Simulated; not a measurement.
# Cs2PdCl4, LDA with spin-orbit coupling: a self-consistent calculation at fixed positions

Program: an electronic-structure code (development build), plane waves with its own PAW datasets. The cell is strained, with displaced atoms. It was generated, and needn't be a real material.

## Input

Lengths are in Å, energies in eV and positions fractional. Keys for the starting density, mixing and convergence are left out.

```yaml
crystal:
  lattice:
    - [7.274873, -0.039284, 0.001572]
    - [-0.039284, 7.187786, -0.123621]
    - [0.000992, -0.078002, 4.56542]
  atoms:
    - { symbol: Cs, position: [0.01692, 0.501, 0.488224] }
    - { symbol: Cs, position: [0.496127, 0.004723, 0.514725] }
    - { symbol: Pd, position: [0.988361, 0.999024, 0.997014], spin: 1, spin_axis: [0.00022, -0.01708, 0.99985] }
    - { symbol: Cl, position: [0.212242, 0.229804, 0.998515] }
    - { symbol: Cl, position: [0.777399, 0.213848, 0.992566] }
    - { symbol: Cl, position: [0.766084, 0.773003, 0.97165] }
    - { symbol: Cl, position: [0.234345, 0.778988, 0.01127] }
kpoints:
  mp_grid: { grid: [3, 3, 4], shift: [0.0, 0.0, 0.0] }
magnetization:
  noncollinear: true
  spin_orbit: true
scf:
  occupations: { method: fermi_dirac }
hamiltonian:
  pseudopotentials: { kind: paw_fr }
  xc: lda
basis:
  ecutwfc: 420
```

## Result

- Free energy: -22050.5423 eV per cell, -3150.0775 eV per atom (its zero depends on the PAW datasets)
- Energy extrapolated to zero smearing: -22050.5422 eV per cell
- Valence electrons: 64
- k-points at the start of the run: 36
- Spin: spinor wavefunctions, with every site's spin moment under 0.01 μB

Electrons near each atom are the smooth valence density's integral over a sphere (radii in Å: Cs 1.40, Pd 1.40, Cl 1.28). The spheres may overlap, only waves up to 11 Å⁻¹ are summed, and the values aren't ionic charges.

| Atom | Electrons |
|---|---|
| Cs 1 | 6.68 |
| Cs 2 | 6.68 |
| Pd 3 | 17.49 |
| Cl 4 | 6.22 |
| Cl 5 | 6.28 |
| Cl 6 | 6.22 |
| Cl 7 | 6.19 |

Long-wave Fourier components of the smooth valence density, as its integral over the cell times exp(-iG·r), in electrons:

| h k l | d, Å | Re | Im |
|---|---|---|---|
| 1 0 0 | 7.274 | 20.3 | 0.33 |
| 0 1 0 | 7.184 | 20.8 | 0.00 |
| 1 -1 0 | 5.140 | 3.91 | 2.78 |
| 1 1 0 | 5.084 | 3.82 | 1.10 |
| 0 0 1 | 4.563 | 24.8 | 1.22 |
| 0 1 -1 | 3.913 | 17.0 | -0.97 |
| 1 0 1 | 3.866 | 14.9 | 1.16 |
| 1 0 -1 | 3.865 | 17.6 | 1.93 |
| 0 1 1 | 3.794 | 16.2 | 1.24 |
| 2 0 0 | 3.637 | 4.52 | 0.75 |
| 0 2 0 | 3.592 | 4.87 | -0.36 |
| 1 -1 1 | 3.455 | 20.5 | 2.83 |
| 1 1 -1 | 3.438 | 20.8 | 0.65 |
| 1 -1 -1 | 3.372 | 20.3 | 0.73 |

This state isn't known to be the ground state.
